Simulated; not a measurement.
# P2Fe2Se6, r2SCAN +U: a self-consistent calculation at fixed positions

Program: an electronic-structure code (development build), plane waves with its own PAW datasets. The cell is a slab in vacuum. It was generated, and needn't be a real material.

## Input

Lengths are in Å, energies in eV and positions fractional. Keys for the starting density, mixing and convergence are left out.

```yaml
crystal:
  lattice:
    - [6.439615, 0.0, 0.0]
    - [3.258472, 6.751562, 0.0]
    - [0.0, 0.0, 15.556178]
  atoms:
    - { symbol: P, position: [0.082197, 0.513123, 0.3003] }
    - { symbol: Fe, position: [0.136162, 0.475287, 0.05808] }
    - { symbol: Fe, position: [0.591002, 0.438748, 0.170579] }
    - { symbol: Se, position: [0.688388, 0.551706, 0.31559] }
    - { symbol: Se, position: [0.708965, 0.67356, 0.09226] }
    - { symbol: Se, position: [0.144038, 0.663111, 0.189586] }
    - { symbol: P, position: [0.261669, 0.170431, 0.256784] }
    - { symbol: Se, position: [0.626605, 0.101139, 0.25685] }
    - { symbol: Se, position: [0.083074, 0.200003, 0.15696] }
    - { symbol: Se, position: [0.55784, 0.217583, 0.010381] }
kpoints:
  mp_grid: { grid: [3, 3, 1], shift: [0.0, 0.5, 0.0] }
magnetization:
  spin_polarized: false
scf:
  occupations: { method: fermi_dirac }
  lower_state_search: "off"
hamiltonian:
  pseudopotentials: { kind: paw }
  xc: r2scan
  hubbard:
    projectors: all-electron-ortho-atomic
    sites: [{ species: Fe, l: d, u_eff: 1.31 }]
basis:
  ecutwfc: 500
```

## Result

- Free energy: -43349.2218 eV per cell, -4334.9222 eV per atom (its zero depends on the PAW datasets)
- Energy extrapolated to zero smearing: -43349.0394 eV per cell
- Valence electrons: 138
- k-points at the start of the run: 5
- Spin: not polarised

Electrons near each atom are the smooth valence density's integral over a sphere (radii in Å: P 1.39, Fe 1.40, Se 1.40). The spheres may overlap, only waves up to 11 Å⁻¹ are summed, and the values aren't ionic charges.

| Atom | Electrons |
|---|---|
| P 1 | 4.47 |
| Fe 2 | 15.11 |
| Fe 3 | 15.14 |
| Se 4 | 14.83 |
| Se 5 | 14.77 |
| Se 6 | 15.10 |
| P 7 | 5.31 |
| Se 8 | 14.98 |
| Se 9 | 15.42 |
| Se 10 | 14.66 |

Eigenvalues of the Hubbard occupation matrices (for one spin):

- Fe 2 3d: 0.21 0.39 0.82 0.93 0.99
- Fe 3 3d: 0.25 0.37 0.83 0.95 0.96

Long-wave Fourier components of the smooth valence density, as its integral over the cell times exp(-iG·r), in electrons:

| h k l | d, Å | Re | Im |
|---|---|---|---|
| 0 0 1 | 15.556 | 56.9 | -96.2 |
| 0 0 2 | 7.778 | -25.4 | -47.2 |
| 0 1 0 | 6.752 | -39.2 | -17.9 |
| 0 1 1 | 6.193 | -23.6 | 13.8 |
| 0 1 -1 | 6.193 | -9.75 | -39.0 |
| 1 1 0 | 5.825 | -10.6 | 10.8 |
| 1 0 0 | 5.800 | -11.1 | 15.4 |
| 1 1 1 | 5.455 | -10.0 | 17.1 |
| 1 1 -1 | 5.455 | -7.80 | 12.6 |
| 1 0 1 | 5.434 | 9.54 | 1.06 |
| 1 0 -1 | 5.434 | -13.1 | -6.61 |
| 0 0 3 | 5.185 | -4.43 | -0.94 |
| 0 1 2 | 5.099 | -3.27 | 13.2 |
| 0 1 -2 | 5.099 | 2.28 | -18.9 |

This state isn't known to be the ground state.
